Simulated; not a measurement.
# Mn2H2Sn2Co2, a composed functional: a self-consistent calculation at fixed positions

Program: an electronic-structure code (development build), plane waves with its own PAW datasets. The cell is a known structure type with other elements put in, at an estimated volume. It was generated, and needn't be a real material.

## Input

Lengths are in Å, energies in eV and positions fractional. Keys for the starting density, mixing and convergence are left out.

```yaml
crystal:
  lattice:
    - [3.781225, 0.0, 0.0]
    - [0.0, 3.781225, 0.0]
    - [0.0, 0.0, 7.239549]
  atoms:
    - { symbol: Mn, position: [0.25, 0.25, 0.6709] }
    - { symbol: Mn, position: [0.75, 0.75, 0.3291] }
    - { symbol: H, position: [0.25, 0.75, 0.5] }
    - { symbol: H, position: [0.75, 0.25, 0.5] }
    - { symbol: Sn, position: [0.25, 0.25, 0.1643] }
    - { symbol: Sn, position: [0.75, 0.75, 0.8357] }
    - { symbol: Co, position: [0.75, 0.25, 0.0] }
    - { symbol: Co, position: [0.25, 0.75, 0.0] }
kpoints:
  mp_grid: { grid: [3, 3, 2], shift: [0, 0, 0] }
magnetization:
  spin_polarized: false
scf:
  occupations: { method: fermi_dirac, width: 0.0171 }
hamiltonian:
  pseudopotentials: { kind: paw }
  xc:
    exchange: pbe
    correlation: pbe
    exx: { coeff: 0.183, omega: 0.291 }
basis:
  ecutwfc: 420
```

## Result

The hybrid ran on the mesh above. Its free energy and density were then corrected to a 5×5×3 mesh, by adding the change that a PBE run showed between the two meshes.

- Free energy: -30119.7355 eV per cell, -3764.9669 eV per atom (its zero depends on the PAW datasets)
- Valence electrons: 94
- k-points at the start of the run: 6
- Spin: not polarised

Electrons near each atom are the smooth valence density's integral over a sphere (radii in Å: Mn 1.40, H 0.66, Sn 1.40, Co 1.39). The spheres may overlap, only waves up to 11 Å⁻¹ are summed, and the values aren't ionic charges.

| Atom | Electrons |
|---|---|
| Mn 1 | 14.03 |
| Mn 2 | 14.03 |
| H 3 | 0.55 |
| H 4 | 0.55 |
| Sn 5 | 12.95 |
| Sn 6 | 12.95 |
| Co 7 | 17.82 |
| Co 8 | 17.82 |

Long-wave Fourier components of the smooth valence density, as its integral over the cell times exp(-iG·r), in electrons:

| h k l | d, Å | Re | Im |
|---|---|---|---|
| 0 0 1 | 7.239 | 29.9 | 0.00 |
| 0 0 2 | 3.620 | 7.64 | 0.00 |
| 0 1 1 | 3.352 | 4.17 | 0.00 |
| 0 1 -1 | 3.352 | -4.17 | 0.00 |
| 1 0 1 | 3.352 | 4.17 | 0.00 |
| 1 0 -1 | 3.352 | -4.17 | 0.00 |
| 1 1 0 | 2.674 | -8.67 | 0.00 |
| 1 -1 0 | 2.674 | 8.67 | 0.00 |
| 0 1 2 | 2.615 | -28.5 | 0.00 |
| 0 1 -2 | 2.615 | 28.5 | 0.00 |
| 1 0 2 | 2.615 | -28.5 | 0.00 |
| 1 0 -2 | 2.615 | 28.5 | 0.00 |
| 1 1 1 | 2.508 | 23.4 | 0.00 |
| 1 1 -1 | 2.508 | 23.4 | 0.00 |

This state isn't known to be the ground state.
